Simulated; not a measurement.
# Dy10Ru4, PBE: a self-consistent calculation at fixed positions

Program: an electronic-structure code (development build), plane waves with its own PAW datasets. The cell is strained, with displaced atoms. It was generated, and needn't be a real material.

## Input

Lengths are in Å, energies in eV and positions fractional. Keys for the starting density, mixing and convergence are left out.

```yaml
crystal:
  lattice:
    - [-0.107962, 6.286653, -0.12149]
    - [7.942881, -3.277706, 0.11939]
    - [0.869072, 0.123353, -7.318911]
  atoms:
    - { symbol: Dy, position: [0.210525, 0.188544, 0.589815] }
    - { symbol: Dy, position: [0.02465, 0.817563, 0.902946] }
    - { symbol: Dy, position: [0.781578, 0.809776, 0.414027] }
    - { symbol: Dy, position: [0.979904, 0.1901, 0.088083] }
    - { symbol: Ru, position: [0.398506, 0.224483, 0.923247] }
    - { symbol: Ru, position: [0.166478, 0.768149, 0.57818] }
    - { symbol: Ru, position: [0.609136, 0.783417, 0.074844] }
    - { symbol: Ru, position: [0.81587, 0.221006, 0.420247] }
    - { symbol: Dy, position: [0.581451, 0.003656, 0.740924] }
    - { symbol: Dy, position: [0.423935, 0.001396, 0.249549] }
    - { symbol: Dy, position: [0.799136, 0.439851, 0.6899] }
    - { symbol: Dy, position: [0.350252, 0.563083, 0.814149] }
    - { symbol: Dy, position: [0.21477, 0.569357, 0.310117] }
    - { symbol: Dy, position: [0.64842, 0.441169, 0.182869] }
kpoints:
  mp_grid: { grid: [3, 3, 3], shift: [0.0, 0.5, 0.5] }
magnetization:
  spin_polarized: false
scf:
  occupations: { method: fermi_dirac }
  lower_state_search: "off"
hamiltonian:
  pseudopotentials: { kind: paw }
  xc: pbe
basis:
  ecutwfc: 420
```

## Result

- Free energy: -129536.1410 eV per cell, -9252.5815 eV per atom (its zero depends on the PAW datasets)
- Energy extrapolated to zero smearing: -129532.4276 eV per cell
- Valence electrons: 264
- k-points at the start of the run: 14
- Spin: not polarised

Electrons near each atom are the smooth valence density's integral over a sphere (radii in Å: Dy 1.40, Ru 1.40). The spheres may overlap, only waves up to 11 Å⁻¹ are summed, and the values aren't ionic charges.

| Atom | Electrons |
|---|---|
| Dy 1 | 17.93 |
| Dy 2 | 18.00 |
| Dy 3 | 17.95 |
| Dy 4 | 17.99 |
| Ru 5 | 15.17 |
| Ru 6 | 15.20 |
| Ru 7 | 15.17 |
| Ru 8 | 15.17 |
| Dy 9 | 17.98 |
| Dy 10 | 17.99 |
| Dy 11 | 17.98 |
| Dy 12 | 17.94 |
| Dy 13 | 17.98 |
| Dy 14 | 17.94 |

Long-wave Fourier components of the smooth valence density, as its integral over the cell times exp(-iG·r), in electrons:

| h k l | d, Å | Re | Im |
|---|---|---|---|
| 0 1 0 | 7.836 | 6.76 | 0.59 |
| 0 0 1 | 7.321 | -0.12 | 1.37 |
| 1 -1 0 | 5.909 | -10.5 | 0.78 |
| 1 0 0 | 5.754 | -9.41 | 0.97 |
| 0 1 1 | 5.675 | -0.90 | -1.66 |
| 0 1 -1 | 5.075 | -0.71 | -1.29 |
| 1 0 1 | 4.700 | -1.03 | 2.21 |
| 1 -1 -1 | 4.612 | 3.14 | -0.55 |
| 1 -1 1 | 4.584 | 37.5 | 0.00 |
| 1 0 -1 | 4.366 | -33.9 | -3.80 |
| 1 -2 0 | 4.094 | 1.87 | 0.34 |
| 1 1 0 | 3.943 | -1.05 | 1.90 |
| 0 2 0 | 3.918 | -15.5 | -2.39 |
| 1 -2 -1 | 3.673 | 8.59 | -0.79 |

This state isn't known to be the ground state.
